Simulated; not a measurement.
# Li2Ti4O8, PBE: a self-consistent calculation at fixed positions

Program: an electronic-structure code (development build), plane waves with its own PAW datasets. The cell is disordered. It was generated, and needn't be a real material.

## Input

Lengths are in Å, energies in eV and positions fractional. Keys for the starting density, mixing and convergence are left out.

```yaml
crystal:
  lattice:
    - [5.305101, 0.849643, -0.075677]
    - [0.148406, 5.698313, 0.598235]
    - [-0.665918, 0.645286, 5.312347]
  atoms:
    - { symbol: Li, position: [0.870995, 0.550968, 0.644865] }
    - { symbol: Li, position: [0.540967, 0.069401, 0.700443] }
    - { symbol: Ti, position: [0.937417, 0.146051, 0.467378] }
    - { symbol: Ti, position: [0.337904, 0.51975, 0.906326] }
    - { symbol: Ti, position: [0.61553, 0.89713, 0.206689] }
    - { symbol: Ti, position: [0.161041, 0.72537, 0.306415] }
    - { symbol: O, position: [0.651211, 0.489362, 0.24047] }
    - { symbol: O, position: [0.497435, 0.258782, 0.316879] }
    - { symbol: O, position: [0.228249, 0.354116, 0.579061] }
    - { symbol: O, position: [0.188154, 0.178382, 0.871611] }
    - { symbol: O, position: [0.773688, 0.391322, 0.995405] }
    - { symbol: O, position: [0.497698, 0.752594, 0.59253] }
    - { symbol: O, position: [0.882994, 0.147976, 0.88086] }
    - { symbol: O, position: [0.110873, 0.906558, 0.872499] }
kpoints:
  mp_grid: { grid: [4, 4, 4], shift: [0.5, 0.5, 0.0] }
magnetization:
  spin_polarized: false
scf:
  occupations: { method: fermi_dirac }
  lower_state_search: "off"
hamiltonian:
  pseudopotentials: { kind: paw }
  xc: pbe
basis:
  ecutwfc: 420
```

## Result

- Free energy: -14933.4691 eV per cell, -1066.6764 eV per atom (its zero depends on the PAW datasets)
- Energy extrapolated to zero smearing: -14933.2949 eV per cell
- Valence electrons: 102
- k-points at the start of the run: 32
- Spin: not polarised

Electrons near each atom are the smooth valence density's integral over a sphere (radii in Å: Li 1.40, Ti 1.40, O 0.95). The spheres may overlap, only waves up to 11 Å⁻¹ are summed, and the values aren't ionic charges.

| Atom | Electrons |
|---|---|
| Li 1 | 3.18 |
| Li 2 | 3.31 |
| Ti 3 | 10.73 |
| Ti 4 | 10.77 |
| Ti 5 | 10.73 |
| Ti 6 | 10.80 |
| O 7 | 5.58 |
| O 8 | 5.55 |
| O 9 | 5.60 |
| O 10 | 5.56 |
| O 11 | 5.53 |
| O 12 | 5.57 |
| O 13 | 5.59 |
| O 14 | 5.60 |

Long-wave Fourier components of the smooth valence density, as its integral over the cell times exp(-iG·r), in electrons:

| h k l | d, Å | Re | Im |
|---|---|---|---|
| 0 1 0 | 5.464 | -0.52 | -5.26 |
| 1 0 0 | 5.213 | -1.22 | -4.64 |
| 0 0 1 | 5.192 | 1.00 | -4.22 |
| 0 1 1 | 4.332 | 5.60 | -1.13 |
| 1 1 0 | 4.252 | 15.8 | -1.57 |
| 1 0 -1 | 4.021 | -13.6 | -8.34 |
| 1 -1 0 | 3.425 | 1.75 | 13.4 |
| 1 0 1 | 3.411 | 8.78 | 8.35 |
| 1 1 1 | 3.388 | 12.0 | -0.42 |
| 0 1 -1 | 3.373 | -12.6 | 0.26 |
| 1 -1 -1 | 3.279 | 9.35 | -14.9 |
| 1 1 -1 | 3.200 | -1.29 | 0.09 |
| 0 2 0 | 2.732 | -3.93 | -0.20 |
| 0 2 1 | 2.707 | 21.2 | 11.8 |

This state isn't known to be the ground state.
